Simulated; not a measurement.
# V2P2NaO10, a composed functional: a self-consistent calculation at fixed positions

Program: an electronic-structure code (development build), plane waves with its own PAW datasets. The cell is a crystal's, with a point defect. It was generated, and needn't be a real material.

## Input

Lengths are in Å, energies in eV and positions fractional. Keys for the starting density, mixing and convergence are left out.

```yaml
crystal:
  lattice:
    - [6.457876, 0.048721, 0.066198]
    - [0.063157, 8.41609, 0.231807]
    - [-2.938222, 0.153789, 6.36256]
  atoms:
    - { symbol: V, position: [0.757656, 0.250013, 0.041365] }
    - { symbol: V, position: [0.242658, 0.750867, 0.958093] }
    - { symbol: P, position: [0.251679, 0.428861, 0.260241] }
    - { symbol: P, position: [0.747913, 0.938367, 0.742808] }
    - { symbol: Na, position: [0.766194, 0.910362, 0.307213] }
    - { symbol: O, position: [0.742173, 0.161904, 0.74987] }
    - { symbol: O, position: [0.243192, 0.678141, 0.238146] }
    - { symbol: O, position: [0.848832, 0.033398, 0.12833] }
    - { symbol: O, position: [0.173497, 0.538127, 0.866776] }
    - { symbol: O, position: [0.066987, 0.321544, 0.098463] }
    - { symbol: O, position: [0.939083, 0.830556, 0.916943] }
    - { symbol: O, position: [0.659991, 0.464521, 0.87161] }
    - { symbol: O, position: [0.351968, 0.960634, 0.121258] }
    - { symbol: O, position: [0.41255, 0.193796, 0.903244] }
    - { symbol: O, position: [0.593124, 0.685791, 0.105542] }
kpoints:
  mp_grid: { grid: [3, 2, 3], shift: [0.0, 0.0, 0.5] }
magnetization:
  spin_polarized: false
scf:
  occupations: { method: fermi_dirac }
  lower_state_search: "off"
hamiltonian:
  pseudopotentials: { kind: paw }
  xc: { exchange: b88, correlation: pbe }
basis:
  ecutwfc: 420
```

## Result

- Free energy: -14510.6467 eV per cell, -967.3764 eV per atom (its zero depends on the PAW datasets)
- Energy extrapolated to zero smearing: -14510.4847 eV per cell
- Valence electrons: 105
- k-points at the start of the run: 10
- Spin: not polarised

Electrons near each atom are the smooth valence density's integral over a sphere (radii in Å: V 1.40, P 1.39, Na 1.40, O 0.95). The spheres may overlap, only waves up to 11 Å⁻¹ are summed, and the values aren't ionic charges.

| Atom | Electrons |
|---|---|
| V 1 | 12.29 |
| V 2 | 12.33 |
| P 3 | 4.90 |
| P 4 | 5.35 |
| Na 5 | 8.71 |
| O 6 | 5.46 |
| O 7 | 5.42 |
| O 8 | 5.54 |
| O 9 | 5.38 |
| O 10 | 5.73 |
| O 11 | 5.77 |
| O 12 | 5.28 |
| O 13 | 5.31 |
| O 14 | 5.25 |
| O 15 | 5.31 |

Long-wave Fourier components of the smooth valence density, as its integral over the cell times exp(-iG·r), in electrons:

| h k l | d, Å | Re | Im |
|---|---|---|---|
| 0 1 0 | 8.406 | 7.80 | 4.60 |
| 0 0 1 | 6.385 | 53.6 | -7.90 |
| 1 0 0 | 5.888 | 1.85 | 7.77 |
| 1 0 -1 | 5.632 | 4.86 | -1.49 |
| 0 1 1 | 5.224 | 4.77 | -6.53 |
| 0 1 -1 | 4.955 | -8.38 | 4.89 |
| 1 1 0 | 4.907 | 19.7 | 18.1 |
| 1 -1 0 | 4.742 | -17.1 | 16.5 |
| 1 -1 -1 | 4.708 | -33.4 | 1.86 |
| 1 1 -1 | 4.650 | 23.7 | -6.48 |
| 0 2 0 | 4.203 | -13.1 | 3.05 |
| 1 0 1 | 3.646 | -0.18 | -4.48 |
| 0 2 1 | 3.603 | -10.5 | -2.47 |
| 1 2 0 | 3.481 | -5.66 | 13.1 |

This state isn't known to be the ground state.
